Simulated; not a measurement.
# TaCuN2, a composed functional: a self-consistent calculation at fixed positions

Program: an electronic-structure code (development build), plane waves with its own PAW datasets. The cell is strained, with displaced atoms. It was generated, and needn't be a real material.

## Input

Lengths are in Å, energies in eV and positions fractional. Keys for the starting density, mixing and convergence are left out.

```yaml
crystal:
  lattice:
    - [3.126049, 0.10546, 0.031781]
    - [-1.471694, 2.702073, -0.032204]
    - [-0.00198, -1.871448, 5.834858]
  atoms:
    - { symbol: Ta, position: [0.515202, 0.026682, 0.507842] }
    - { symbol: Cu, position: [0.003426, 0.987391, 0.01076], spin: 1.0 }
    - { symbol: "N", position: [0.13736, 0.230569, 0.35772] }
    - { symbol: "N", position: [0.872764, 0.728226, 0.641568] }
kpoints:
  mp_grid: { grid: [4, 4, 2], shift: [0, 0, 0] }
magnetization:
  spin_polarized: true
scf:
  occupations: { method: fermi_dirac, width: 0.0135 }
hamiltonian:
  pseudopotentials: { kind: paw }
  xc:
    exchange: hjs_pbesol
    correlation: pbesol
    exx: { coeff: 0.272, omega: 0.188 }
basis:
  ecutwfc: 420
```

## Result

The hybrid ran on the mesh above. Its free energy and density were then corrected to a 6×7×3 mesh, by adding the change that a PBEsol run showed between the two meshes.

- Free energy: -17202.8639 eV per cell, -4300.7160 eV per atom (its zero depends on the PAW datasets)
- Valence electrons: 42
- k-points at the start of the run: 20
- Spin: collinear, with every site's spin moment under 0.01 μB

Electrons near each atom are the smooth valence density's integral over a sphere (radii in Å: Ta 1.40, Cu 1.40, N 1.02). The spheres may overlap, only waves up to 11 Å⁻¹ are summed, and the values aren't ionic charges.

| Atom | Electrons |
|---|---|
| Ta 1 | 12.21 |
| Cu 2 | 18.39 |
| N 3 | 5.22 |
| N 4 | 5.28 |

Long-wave Fourier components of the smooth valence density, as its integral over the cell times exp(-iG·r), in electrons:

| h k l | d, Å | Re | Im |
|---|---|---|---|
| 0 0 1 | 5.823 | 1.26 | -0.71 |
| 0 0 2 | 2.911 | 19.1 | -2.58 |
| 1 0 0 | 2.766 | 12.7 | 0.12 |
| 0 1 -1 | 2.722 | 13.1 | 3.40 |
| 1 0 -1 | 2.653 | 20.2 | 0.34 |
| 0 1 0 | 2.613 | 18.8 | 0.17 |
| 1 -1 0 | 2.600 | 12.6 | -2.51 |
| 1 -1 1 | 2.543 | 18.8 | -2.18 |
| 1 0 1 | 2.368 | 12.0 | -1.67 |
| 0 1 -2 | 2.341 | 11.9 | 1.71 |
| 1 -1 -1 | 2.235 | 11.7 | 0.94 |
| 1 0 -2 | 2.170 | 3.75 | 1.53 |
| 0 1 1 | 2.147 | 4.55 | 0.49 |
| 1 -1 2 | 2.130 | 4.01 | -2.10 |

This state isn't known to be the ground state.
